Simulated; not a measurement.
# BiLuI2, a composed functional: a self-consistent calculation at fixed positions

Program: an electronic-structure code (development build), plane waves with its own PAW datasets. The cell is a known structure type with other elements put in, then strained and with its atoms displaced. It was generated, and needn't be a real material.

## Input

Lengths are in Å, energies in eV and positions fractional. Keys for the starting density, mixing and convergence are left out.

```yaml
crystal:
  lattice:
    - [4.536926, -0.010383, -0.035305]
    - [-2.277455, 3.990863, 0.002269]
    - [-2.335012, 1.301771, 8.175302]
  atoms:
    - { symbol: Bi, position: [0.483005, 0.465894, 0.48447] }
    - { symbol: Lu, position: [0.05092, 0.013748, 0.007028] }
    - { symbol: I, position: [0.211427, 0.806675, 0.684297] }
    - { symbol: I, position: [0.683602, 0.248369, 0.273788] }
kpoints:
  mp_grid: { grid: [3, 3, 1], shift: [0, 0, 0] }
magnetization:
  spin_polarized: false
scf:
  occupations: { method: cold, width: 0.1911 }
hamiltonian:
  pseudopotentials: { kind: paw }
  xc: { preset: r2scan0, exx: 0.092 }
basis:
  ecutwfc: 500
```

## Result

The hybrid ran on the mesh above. Its free energy and density were then corrected to a 5×5×3 mesh, by adding the change that an r2SCAN run showed between the two meshes.

- Free energy: -42206.0658 eV per cell, -10551.5165 eV per atom (its zero depends on the PAW datasets)
- Valence electrons: 74
- k-points at the start of the run: 5
- Spin: not polarised

Electrons near each atom are the smooth valence density's integral over a sphere (radii in Å: Bi 1.40, Lu 1.40, I 1.40). The spheres may overlap, only waves up to 11 Å⁻¹ are summed, and the values aren't ionic charges.

| Atom | Electrons |
|---|---|
| Bi 1 | 12.87 |
| Lu 2 | 22.54 |
| I 3 | 15.09 |
| I 4 | 15.13 |

Long-wave Fourier components of the smooth valence density, as its integral over the cell times exp(-iG·r), in electrons:

| h k l | d, Å | Re | Im |
|---|---|---|---|
| 0 0 1 | 8.162 | 1.23 | -3.48 |
| 0 0 2 | 4.081 | 9.35 | -5.30 |
| 0 1 0 | 3.939 | 13.9 | -4.58 |
| 1 -1 -1 | 3.906 | 13.3 | 0.08 |
| 1 0 0 | 3.874 | 6.36 | -7.83 |
| 0 1 1 | 3.781 | 4.38 | 1.45 |
| 1 0 -1 | 3.765 | 6.21 | -9.48 |
| 1 -1 0 | 3.749 | 7.28 | -16.8 |
| 0 1 -1 | 3.352 | 45.6 | -5.68 |
| 1 -1 -2 | 3.334 | 45.2 | -0.49 |
| 1 0 1 | 3.284 | 44.1 | 4.87 |
| 1 0 -2 | 3.094 | 21.3 | -2.42 |
| 0 1 2 | 3.079 | 17.2 | -5.59 |
| 1 -1 1 | 3.060 | 14.6 | -0.24 |

This state isn't known to be the ground state.
